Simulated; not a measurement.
# Pt4Si4Tm2, r2SCAN: a self-consistent calculation at fixed positions

Program: an electronic-structure code (development build), plane waves with its own PAW datasets. The cell is a slab in vacuum. It was generated, and needn't be a real material.

## Input

Lengths are in Å, energies in eV and positions fractional. Keys for the starting density, mixing and convergence are left out.

```yaml
crystal:
  lattice:
    - [5.894636, 0.0, 0.0]
    - [1.537279, -3.959713, 0.0]
    - [0.0, 0.0, 23.88457787]
  atoms:
    - { symbol: Pt, position: [0.386857, 0.294571, 0.40677836] }
    - { symbol: Pt, position: [0.094186, 0.390588, 0.55610601] }
    - { symbol: Pt, position: [0.21201, 0.883511, 0.46929088] }
    - { symbol: Pt, position: [0.953973, 0.974686, 0.64412183] }
    - { symbol: Si, position: [0.036654, 0.447557, 0.45722511] }
    - { symbol: Si, position: [0.746911, 0.59321, 0.61990516] }
    - { symbol: Si, position: [0.59581, 0.697071, 0.40649517] }
    - { symbol: Si, position: [0.299247, 0.901919, 0.57802198] }
    - { symbol: Tm, position: [0.988873, 0.999222, 0.35587818] }
    - { symbol: Tm, position: [0.661713, 0.136465, 0.5173821] }
kpoints:
  mp_grid: { grid: [4, 5, 1], shift: [0.0, 0.5, 0.0] }
magnetization:
  spin_polarized: false
scf:
  occupations: { method: fermi_dirac, width: 0.0881 }
  lower_state_search: standard
hamiltonian:
  pseudopotentials: { kind: paw }
  xc: r2scan
efield:
  axis: 3
  dipole_correction: true
basis:
  ecutwfc: 500
```

## Result

- Free energy: -78551.3194 eV per cell, -7855.1319 eV per atom (its zero depends on the PAW datasets)
- Energy extrapolated to zero smearing: -78551.0277 eV per cell
- Valence electrons: 134
- k-points at the start of the run: 11
- Spin: not polarised

Electrons near each atom are the smooth valence density's integral over a sphere (radii in Å: Pt 1.40, Si 1.40, Tm 1.40). The spheres may overlap, only waves up to 11 Å⁻¹ are summed, and the values aren't ionic charges.

| Atom | Electrons |
|---|---|
| Pt 1 | 17.28 |
| Pt 2 | 17.38 |
| Pt 3 | 17.29 |
| Pt 4 | 16.91 |
| Si 5 | 4.11 |
| Si 6 | 3.33 |
| Si 7 | 3.44 |
| Si 8 | 3.93 |
| Tm 9 | 20.78 |
| Tm 10 | 20.78 |

Long-wave Fourier components of the smooth valence density, as its integral over the cell times exp(-iG·r), in electrons:

| h k l | d, Å | Re | Im |
|---|---|---|---|
| 0 0 1 | 23.885 | -110 | -7.19 |
| 0 0 2 | 11.942 | 55.4 | 9.84 |
| 0 0 3 | 7.962 | -4.48 | -6.08 |
| 0 0 4 | 5.971 | -15.5 | -2.39 |
| 1 0 0 | 5.495 | 28.1 | -9.64 |
| 1 0 1 | 5.355 | -26.0 | 15.1 |
| 1 0 -1 | 5.355 | -6.94 | 4.98 |
| 1 0 2 | 4.992 | 6.25 | -19.5 |
| 1 0 -2 | 4.992 | -23.5 | 0.09 |
| 0 0 5 | 4.777 | 4.36 | 11.2 |
| 1 0 3 | 4.522 | 11.5 | 18.9 |
| 1 0 -3 | 4.522 | 41.1 | -7.43 |
| 1 0 4 | 4.043 | -11.3 | -10.5 |
| 1 0 -4 | 4.043 | -34.2 | 16.1 |

This state isn't known to be the ground state.
